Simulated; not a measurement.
# Co, r2SCAN: a self-consistent calculation at fixed positions

Program: an electronic-structure code (development build), plane waves with its own PAW datasets. The system is an isolated atom, molecule or cluster in a periodic box.

## Input

Lengths are in Å, energies in eV and positions fractional. Keys for the starting density, mixing and convergence are left out.

```yaml
crystal:
  lattice:
    - [11.94663, 0.0, 0.0]
    - [0.0, 9.06479, 0.0]
    - [0.0, 0.0, 9.336502]
  atoms:
    - { symbol: Co, position: [0.438828, 0.915591, 0.498523] }
kpoints:
  mp_grid: { grid: [1, 1, 1], shift: [0.0, 0.0, 0.0] }
magnetization:
  spin_polarized: false
scf:
  occupations: { method: fermi_dirac }
  lower_state_search: "off"
hamiltonian:
  pseudopotentials: { kind: paw }
  xc: r2scan
basis:
  ecutwfc: 500
```

## Result

- Free energy: -5124.1232 eV per cell, -5124.1232 eV per atom (its zero depends on the PAW datasets)
- Energy extrapolated to zero smearing: -5123.9141 eV per cell
- Valence electrons: 17
- k-points at the start of the run: 1
- Spin: not polarised

Electrons near each atom are the smooth valence density's integral over a sphere (radii in Å: Co 1.39). The spheres may overlap, only waves up to 11 Å⁻¹ are summed, and the values aren't ionic charges.

| Atom | Electrons |
|---|---|
| Co 1 | 15.74 |

Long-wave Fourier components of the smooth valence density, as its integral over the cell times exp(-iG·r), in electrons:

| h k l | d, Å | Re | Im |
|---|---|---|---|
| 1 0 0 | 11.947 | -15.4 | -6.22 |
| 0 0 1 | 9.336 | -16.3 | -0.15 |
| 0 1 0 | 9.065 | 14.1 | 8.23 |
| 1 0 1 | 7.356 | 14.7 | 6.12 |
| 1 0 -1 | 7.356 | 14.8 | 5.85 |
| 1 1 0 | 7.221 | -9.71 | -12.6 |
| 1 -1 0 | 7.221 | -15.7 | 2.32 |
| 0 1 1 | 6.504 | -13.5 | -8.06 |
| 0 1 -1 | 6.504 | -13.6 | -7.81 |
| 2 0 0 | 5.973 | 11.1 | 10.8 |
| 1 1 1 | 5.712 | 9.26 | 12.3 |
| 1 1 -1 | 5.712 | 9.48 | 12.1 |
| 1 -1 1 | 5.712 | 15.2 | -2.09 |
| 1 -1 -1 | 5.712 | 15.2 | -2.38 |

This state isn't known to be the ground state.
